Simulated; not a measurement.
# Ba3Bi3Na3, r2SCAN: a self-consistent calculation at fixed positions

Program: an electronic-structure code (development build), plane waves with its own PAW datasets. The cell matches entry 1535327 of the Crystallography Open Database, at 1.016 times its volume per atom.

## Input

Lengths are in Å, energies in eV and positions fractional. Keys for the starting density, mixing and convergence are left out.

```yaml
crystal:
  lattice:
    - [4.318132, 7.47922, 0.0]
    - [-4.318132, 7.47922, 0.0]
    - [0.0, 0.0, 5.117823]
  atoms:
    - { symbol: Ba, position: [0.4195, 0.5805, 0.0] }
    - { symbol: Ba, position: [0.5805, 0.0, 0.0] }
    - { symbol: Ba, position: [0.0, 0.4195, 0.0] }
    - { symbol: Bi, position: [0.0, 0.0, 0.0] }
    - { symbol: Na, position: [0.241, 0.0, 0.5] }
    - { symbol: Na, position: [0.0, 0.759, 0.5] }
    - { symbol: Na, position: [0.759, 0.241, 0.5] }
    - { symbol: Bi, position: [0.6667, 0.6666, 0.5] }
    - { symbol: Bi, position: [0.3333, 0.3334, 0.5] }
kpoints:
  mp_grid: { grid: [3, 3, 4], shift: [0.0, 0.0, 0.0] }
magnetization:
  spin_polarized: false
scf:
  occupations: { method: gaussian, width: 0.0299 }
  lower_state_search: "off"
hamiltonian:
  pseudopotentials: { kind: paw }
  xc: r2scan
basis:
  ecutwfc: 500
```

## Result

- Free energy: -59601.1167 eV per cell, -6622.3463 eV per atom (its zero depends on the PAW datasets)
- Energy extrapolated to zero smearing: -59601.1167 eV per cell
- Valence electrons: 102
- k-points at the start of the run: 12
- Spin: not polarised

Electrons near each atom are the smooth valence density's integral over a sphere (radii in Å: Ba 1.40, Bi 1.40, Na 1.40). The spheres may overlap, only waves up to 11 Å⁻¹ are summed, and the values aren't ionic charges.

| Atom | Electrons |
|---|---|
| Ba 1 | 7.34 |
| Ba 2 | 7.34 |
| Ba 3 | 7.34 |
| Bi 4 | 12.97 |
| Na 5 | 8.26 |
| Na 6 | 8.26 |
| Na 7 | 8.26 |
| Bi 8 | 13.00 |
| Bi 9 | 13.00 |

Long-wave Fourier components of the smooth valence density, as its integral over the cell times exp(-iG·r), in electrons:

| h k l | d, Å | Re | Im |
|---|---|---|---|
| 0 1 0 | 7.479 | 3.23 | 0.00 |
| 1 1 0 | 7.479 | 3.25 | 0.00 |
| 1 0 0 | 7.479 | 3.25 | 0.00 |
| 0 0 1 | 5.118 | -16.1 | 0.00 |
| 1 -1 0 | 4.318 | 19.4 | -3.97 |
| 1 2 0 | 4.318 | 19.4 | -3.97 |
| 2 1 0 | 4.318 | 19.4 | 3.97 |
| 0 1 1 | 4.224 | 9.16 | 0.00 |
| 0 1 -1 | 4.224 | 9.16 | 0.00 |
| 1 0 1 | 4.224 | 9.14 | 0.00 |
| 1 0 -1 | 4.224 | 9.14 | 0.00 |
| 1 1 1 | 4.224 | 9.14 | 0.00 |
| 1 1 -1 | 4.224 | 9.14 | 0.00 |
| 0 2 0 | 3.740 | 2.70 | 0.00 |

This state isn't known to be the ground state.
